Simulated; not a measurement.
# TmH2, r2SCAN: a self-consistent calculation at fixed positions

Program: an electronic-structure code (development build), plane waves with its own PAW datasets. The cell is a known structure type with other elements put in, at an estimated volume. It was generated, and needn't be a real material.

## Input

Lengths are in Å, energies in eV and positions fractional. Keys for the starting density, mixing and convergence are left out.

```yaml
crystal:
  lattice:
    - [0.0, 2.593052, 2.593052]
    - [2.593052, 0.0, 2.593052]
    - [2.593052, 2.593052, 0.0]
  atoms:
    - { symbol: Tm, position: [0.0, 0.0, 0.0] }
    - { symbol: H, position: [0.25, 0.25, 0.25] }
    - { symbol: H, position: [0.75, 0.75, 0.75] }
kpoints:
  mp_grid: { grid: [6, 6, 6], shift: [0.0, 0.0, 0.0] }
magnetization:
  spin_polarized: false
scf:
  occupations: { method: fermi_dirac }
  lower_state_search: standard
hamiltonian:
  pseudopotentials: { kind: paw }
  xc: r2scan
basis:
  ecutwfc: 500
```

## Result

- Free energy: -12956.0594 eV per cell, -4318.6865 eV per atom (its zero depends on the PAW datasets)
- Energy extrapolated to zero smearing: -12955.9130 eV per cell
- Valence electrons: 25
- k-points at the start of the run: 16
- Spin: not polarised

Electrons near each atom are the smooth valence density's integral over a sphere (radii in Å: Tm 1.40, H 0.66). The spheres may overlap, only waves up to 11 Å⁻¹ are summed, and the values aren't ionic charges.

| Atom | Electrons |
|---|---|
| Tm 1 | 20.83 |
| H 2 | 0.69 |
| H 3 | 0.69 |

Long-wave Fourier components of the smooth valence density, as its integral over the cell times exp(-iG·r), in electrons:

| h k l | d, Å | Re | Im |
|---|---|---|---|
| 0 0 1 | 2.994 | 15.8 | 0.00 |
| 0 1 0 | 2.994 | 15.8 | 0.00 |
| 1 0 0 | 2.994 | 15.8 | 0.00 |
| 1 1 1 | 2.994 | 15.8 | 0.00 |
| 0 1 1 | 2.593 | 13.0 | 0.00 |
| 1 0 1 | 2.593 | 13.0 | 0.00 |
| 1 1 0 | 2.593 | 13.0 | 0.00 |
| 0 1 -1 | 1.834 | 11.5 | 0.00 |
| 1 0 -1 | 1.834 | 11.5 | 0.00 |
| 1 1 2 | 1.834 | 11.5 | 0.00 |
| 1 2 1 | 1.834 | 11.5 | 0.00 |
| 1 -1 0 | 1.834 | 11.5 | 0.00 |
| 2 1 1 | 1.834 | 11.5 | 0.00 |
| 0 1 2 | 1.564 | 8.69 | 0.00 |

This state isn't known to be the ground state.
